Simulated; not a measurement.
# Cu4Cs4O4, PBE +U: a self-consistent calculation at fixed positions

Program: an electronic-structure code (development build), plane waves with its own PAW datasets. The cell is a known structure type with other elements put in, at an estimated volume. It was generated, and needn't be a real material.

## Input

Lengths are in Å, energies in eV and positions fractional. Keys for the starting density, mixing and convergence are left out.

```yaml
crystal:
  lattice:
    - [0.0, 0.0, 5.93253017]
    - [4.92598212, -4.92598212, 2.96626508]
    - [4.92598212, 4.92598212, -2.96626508]
  atoms:
    - { symbol: Cu, position: [0.1083, 0.5, 0.2166] }
    - { symbol: Cu, position: [0.3917, 0.2166, 0.5] }
    - { symbol: Cu, position: [0.3917, 0.5, 0.7834] }
    - { symbol: Cu, position: [0.1083, 0.7834, 0.5] }
    - { symbol: Cs, position: [0.7529, 0.1935, 0.1935] }
    - { symbol: Cs, position: [0.0536, 0.1935, 0.8065] }
    - { symbol: Cs, position: [0.7529, 0.8065, 0.8065] }
    - { symbol: Cs, position: [0.4406, 0.8065, 0.1935] }
    - { symbol: O, position: [0.238, 0.7837, 0.7837] }
    - { symbol: O, position: [0.9783, 0.7837, 0.2163] }
    - { symbol: O, position: [0.238, 0.2163, 0.2163] }
    - { symbol: O, position: [0.5457, 0.2163, 0.7837] }
kpoints:
  mp_grid: { grid: [4, 3, 3], shift: [0.5, 0.5, 0.5] }
magnetization:
  spin_polarized: true
scf:
  occupations: { method: gaussian, width: 0.2551 }
hamiltonian:
  pseudopotentials: { kind: paw }
  xc: pbe
  hubbard:
    projectors: all-electron-ortho-atomic
    sites: [{ species: Cu, l: d, u_eff: 6.4 }]
basis:
  ecutwfc: 420
```

## Result

- Free energy: -51450.8251 eV per cell, -4287.5688 eV per atom (its zero depends on the PAW datasets)
- Energy extrapolated to zero smearing: -51450.8251 eV per cell
- Valence electrons: 136
- k-points at the start of the run: 12
- Spin: collinear, with every site's spin moment under 0.01 μB

Electrons near each atom are the smooth valence density's integral over a sphere (radii in Å: Cu 1.40, Cs 1.40, O 0.95). The spheres may overlap, only waves up to 11 Å⁻¹ are summed, and the values aren't ionic charges.

| Atom | Electrons |
|---|---|
| Cu 1 | 18.60 |
| Cu 2 | 18.60 |
| Cu 3 | 18.60 |
| Cu 4 | 18.60 |
| Cs 5 | 6.75 |
| Cs 6 | 6.75 |
| Cs 7 | 6.75 |
| Cs 8 | 6.75 |
| O 9 | 5.56 |
| O 10 | 5.56 |
| O 11 | 5.56 |
| O 12 | 5.56 |

Long-wave Fourier components of the smooth valence density, as the integral over the cell of the density times exp(-iG·r), in electrons:

| h k l | d, Å | Re | Im |
|---|---|---|---|
| 0 1 0 | 6.966 | -13.5 | 0.00 |
| 0 0 1 | 6.966 | -13.5 | 0.00 |
| 1 0 -1 | 5.082 | 1.30 | 44.3 |
| 1 1 0 | 5.082 | 1.30 | 44.3 |
| 1 1 -1 | 5.082 | 1.30 | -44.3 |
| 1 0 0 | 5.082 | 1.30 | -44.3 |
| 0 1 1 | 4.926 | -10.5 | 0.00 |
| 0 1 -1 | 4.926 | -10.5 | 0.00 |
| 1 2 0 | 3.537 | -0.58 | 10.4 |
| 1 2 -1 | 3.537 | -0.58 | -10.4 |
| 1 0 -2 | 3.537 | -0.58 | 10.4 |
| 1 1 1 | 3.537 | -0.58 | 10.4 |
| 1 1 -2 | 3.537 | -0.58 | -10.4 |
| 1 -1 -1 | 3.537 | -0.58 | 10.4 |

This state isn't known to be the ground state.
